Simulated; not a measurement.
# PbNbBr3, PBE with spin-orbit coupling: a self-consistent calculation at fixed positions

Program: an electronic-structure code (development build), plane waves with its own PAW datasets. The cell is a known structure type with other elements put in, at an estimated volume. It was generated, and needn't be a real material.

## Input

Lengths are in Å, energies in eV and positions fractional. Keys for the starting density, mixing and convergence are left out.

```yaml
crystal:
  lattice:
    - [5.28459441, 0.0, 0.0]
    - [0.0, 5.28459441, 0.0]
    - [0.0, 0.0, 5.28459441]
  atoms:
    - { symbol: Pb, position: [0.5, 0.5, 0.5] }
    - { symbol: Nb, position: [0.0, 0.0, 0.0], spin: 1, spin_axis: [0.8872, -0.23054, -0.39967] }
    - { symbol: Br, position: [0.0, 0.5, 0.5] }
    - { symbol: Br, position: [0.5, 0.0, 0.5] }
    - { symbol: Br, position: [0.5, 0.5, 0.0] }
kpoints:
  mp_grid: { grid: [4, 4, 4], shift: [0.0, 0.0, 0.0] }
magnetization:
  noncollinear: true
  spin_orbit: true
scf:
  occupations: { method: fermi_dirac, width: 0.0578 }
hamiltonian:
  pseudopotentials: { kind: paw_fr }
  xc: pbe
basis:
  ecutwfc: 420
```

## Result

- Free energy: -24845.0879 eV per cell, -4969.0176 eV per atom (its zero depends on the PAW datasets)
- Energy extrapolated to zero smearing: -24845.0481 eV per cell
- Valence electrons: 48
- k-points at the start of the run: 36
- Spin: spinor wavefunctions
- Total spin moment of the cell: about (3.6, -0.9, -1.6) μB

Electrons near each atom are the smooth valence density's integral over a sphere (radii in Å: Pb 1.40, Nb 1.40, Br 1.40). The spheres may overlap, only waves up to 11 Å⁻¹ are summed, and the values aren't ionic charges. The spin moments are the program's own, under a smooth weight round each atom that overlaps its neighbours', so an atom can show some of a neighbour's spin and they needn't add up to the total.

| Atom | Electrons | Spin moment (x, y, z), μB |
|---|---|---|
| Pb 1 | 12.26 | -0.01, 0.00, 0.00 |
| Nb 2 | 11.00 | 2.02, -0.52, -0.91 |
| Br 3 | 6.18 | 0.01, 0.00, 0.00 |
| Br 4 | 6.18 | 0.01, 0.00, 0.00 |
| Br 5 | 6.18 | 0.01, 0.00, 0.00 |

Long-wave Fourier components of the smooth valence density, as its integral over the cell times exp(-iG·r), in electrons:

| h k l | d, Å | Re | Im |
|---|---|---|---|
| 0 0 1 | 5.285 | -6.11 | 0.00 |
| 0 1 0 | 5.285 | -6.11 | 0.00 |
| 1 0 0 | 5.285 | -6.11 | 0.00 |
| 0 1 1 | 3.737 | 13.4 | 0.00 |
| 0 1 -1 | 3.737 | 13.4 | 0.00 |
| 1 0 1 | 3.737 | 13.4 | 0.00 |
| 1 0 -1 | 3.737 | 13.4 | 0.00 |
| 1 1 0 | 3.737 | 13.4 | 0.00 |
| 1 -1 0 | 3.737 | 13.4 | 0.00 |
| 1 1 1 | 3.051 | 8.20 | 0.00 |
| 1 1 -1 | 3.051 | 8.20 | 0.00 |
| 1 -1 1 | 3.051 | 8.20 | 0.00 |
| 1 -1 -1 | 3.051 | 8.20 | 0.00 |
| 0 0 2 | 2.642 | 19.1 | 0.00 |

This state isn't known to be the ground state.
